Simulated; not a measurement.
# Cs2Y2Cd2Sb6, PBE: a self-consistent calculation at fixed positions

Program: an electronic-structure code (development build), plane waves with its own PAW datasets. The cell is a known structure type with other elements put in, then strained and with its atoms displaced. It was generated, and needn't be a real material.

## Input

Lengths are in Å, energies in eV and positions fractional. Keys for the starting density, mixing and convergence are left out.

```yaml
crystal:
  lattice:
    - [4.362232, -0.002466, -0.016263]
    - [2.185717, -8.257618, 0.115077]
    - [0.042451, 0.172346, -11.470369]
  atoms:
    - { symbol: Cs, position: [0.754, 0.495873, 0.744876] }
    - { symbol: Cs, position: [0.227705, 0.491546, 0.246047] }
    - { symbol: "Y", position: [0.988909, 0.010262, 0.005307] }
    - { symbol: "Y", position: [0.99736, 0.007756, 0.498412] }
    - { symbol: Cd, position: [0.462398, 0.088693, 0.748171] }
    - { symbol: Cd, position: [0.514575, 0.929819, 0.248705] }
    - { symbol: Sb, position: [0.383753, 0.23988, 0.95451] }
    - { symbol: Sb, position: [0.617074, 0.764648, 0.46058] }
    - { symbol: Sb, position: [0.632471, 0.76354, 0.053041] }
    - { symbol: Sb, position: [0.365567, 0.237492, 0.539088] }
    - { symbol: Sb, position: [0.118244, 0.874407, 0.7525] }
    - { symbol: Sb, position: [0.942934, 0.127628, 0.242453] }
kpoints:
  mp_grid: { grid: [4, 2, 2], shift: [0.5, 0.5, 0.0] }
magnetization:
  spin_polarized: false
scf:
  occupations: { method: fermi_dirac }
  lower_state_search: "off"
hamiltonian:
  pseudopotentials: { kind: paw }
  xc: pbe
basis:
  ecutwfc: 420
```

## Result

- Free energy: -74457.5082 eV per cell, -6204.7924 eV per atom (its zero depends on the PAW datasets)
- Energy extrapolated to zero smearing: -74457.3366 eV per cell
- Valence electrons: 170
- k-points at the start of the run: 8
- Spin: not polarised

Electrons near each atom are the smooth valence density's integral over a sphere (radii in Å: Cs 1.40, Y 1.40, Cd 1.40, Sb 1.40). The spheres may overlap, only waves up to 11 Å⁻¹ are summed, and the values aren't ionic charges.

| Atom | Electrons |
|---|---|
| Cs 1 | 6.70 |
| Cs 2 | 6.70 |
| Y 3 | 8.99 |
| Y 4 | 8.97 |
| Cd 5 | 18.92 |
| Cd 6 | 18.95 |
| Sb 7 | 13.19 |
| Sb 8 | 13.11 |
| Sb 9 | 13.16 |
| Sb 10 | 13.18 |
| Sb 11 | 13.14 |
| Sb 12 | 13.24 |

Long-wave Fourier components of the smooth valence density, as its integral over the cell times exp(-iG·r), in electrons:

| h k l | d, Å | Re | Im |
|---|---|---|---|
| 0 0 1 | 11.466 | 0.28 | -1.11 |
| 0 1 0 | 8.254 | 61.0 | -3.80 |
| 0 1 -1 | 6.796 | -12.6 | 1.01 |
| 0 1 1 | 6.606 | 13.0 | -1.93 |
| 0 0 2 | 5.733 | -13.0 | -3.57 |
| 0 1 -2 | 4.776 | -17.5 | 1.60 |
| 0 1 2 | 4.644 | -15.0 | -0.35 |
| 1 1 0 | 4.219 | -29.7 | -4.78 |
| 1 0 0 | 4.216 | -29.3 | -5.32 |
| 0 2 0 | 4.127 | -3.53 | -2.10 |
| 1 0 1 | 3.976 | 16.2 | -0.62 |
| 1 1 -1 | 3.960 | 15.2 | 0.09 |
| 1 1 1 | 3.959 | -12.7 | 3.98 |
| 1 0 -1 | 3.938 | -14.7 | 3.97 |

This state isn't known to be the ground state.
